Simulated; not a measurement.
# WO, PBE: a self-consistent calculation at fixed positions

Program: an electronic-structure code (development build), plane waves with its own PAW datasets. The system is an isolated atom, molecule or cluster in a periodic box.

## Input

Lengths are in Å, energies in eV and positions fractional. Keys for the starting density, mixing and convergence are left out.

```yaml
crystal:
  lattice:
    - [9.899318, 0.0, 0.0]
    - [0.0, 8.459665, 0.0]
    - [0.0, 0.0, 6.988382]
  atoms:
    - { symbol: W, position: [0.126903, 0.369005, 0.692371] }
    - { symbol: O, position: [0.170354, 0.670453, 0.612816] }
kpoints:
  mp_grid: { grid: [1, 1, 1], shift: [0.0, 0.0, 0.0] }
magnetization:
  spin_polarized: false
scf:
  occupations: { method: fermi_dirac }
  lower_state_search: "off"
hamiltonian:
  pseudopotentials: { kind: paw }
  xc: pbe
basis:
  ecutwfc: 420
```

## Result

- Free energy: -10938.5161 eV per cell, -5469.2580 eV per atom (its zero depends on the PAW datasets)
- Energy extrapolated to zero smearing: -10938.2987 eV per cell
- Valence electrons: 20
- k-points at the start of the run: 1
- Spin: not polarised

Electrons near each atom are the smooth valence density's integral over a sphere (radii in Å: W 1.40, O 0.95). The spheres may overlap, only waves up to 11 Å⁻¹ are summed, and the values aren't ionic charges.

| Atom | Electrons |
|---|---|
| W 1 | 11.60 |
| O 2 | 5.17 |

Long-wave Fourier components of the smooth valence density, as its integral over the cell times exp(-iG·r), in electrons:

| h k l | d, Å | Re | Im |
|---|---|---|---|
| 1 0 0 | 9.899 | 11.8 | -14.4 |
| 0 1 0 | 8.460 | -11.4 | -3.77 |
| 0 0 1 | 6.988 | -8.67 | 14.8 |
| 1 1 0 | 6.431 | -8.52 | 4.70 |
| 1 -1 0 | 6.431 | -5.32 | 11.6 |
| 1 0 1 | 5.709 | 5.81 | 15.5 |
| 1 0 -1 | 5.709 | -15.4 | -2.38 |
| 0 1 1 | 5.388 | 8.85 | -9.61 |
| 0 1 -1 | 5.388 | 0.49 | 7.85 |
| 2 0 0 | 4.950 | -3.21 | -15.0 |
| 1 1 1 | 4.732 | -1.38 | -11.0 |
| 1 1 -1 | 4.732 | 4.26 | 4.32 |
| 1 -1 1 | 4.732 | -5.62 | -6.76 |
| 1 -1 -1 | 4.732 | 13.4 | -0.51 |

This state isn't known to be the ground state.
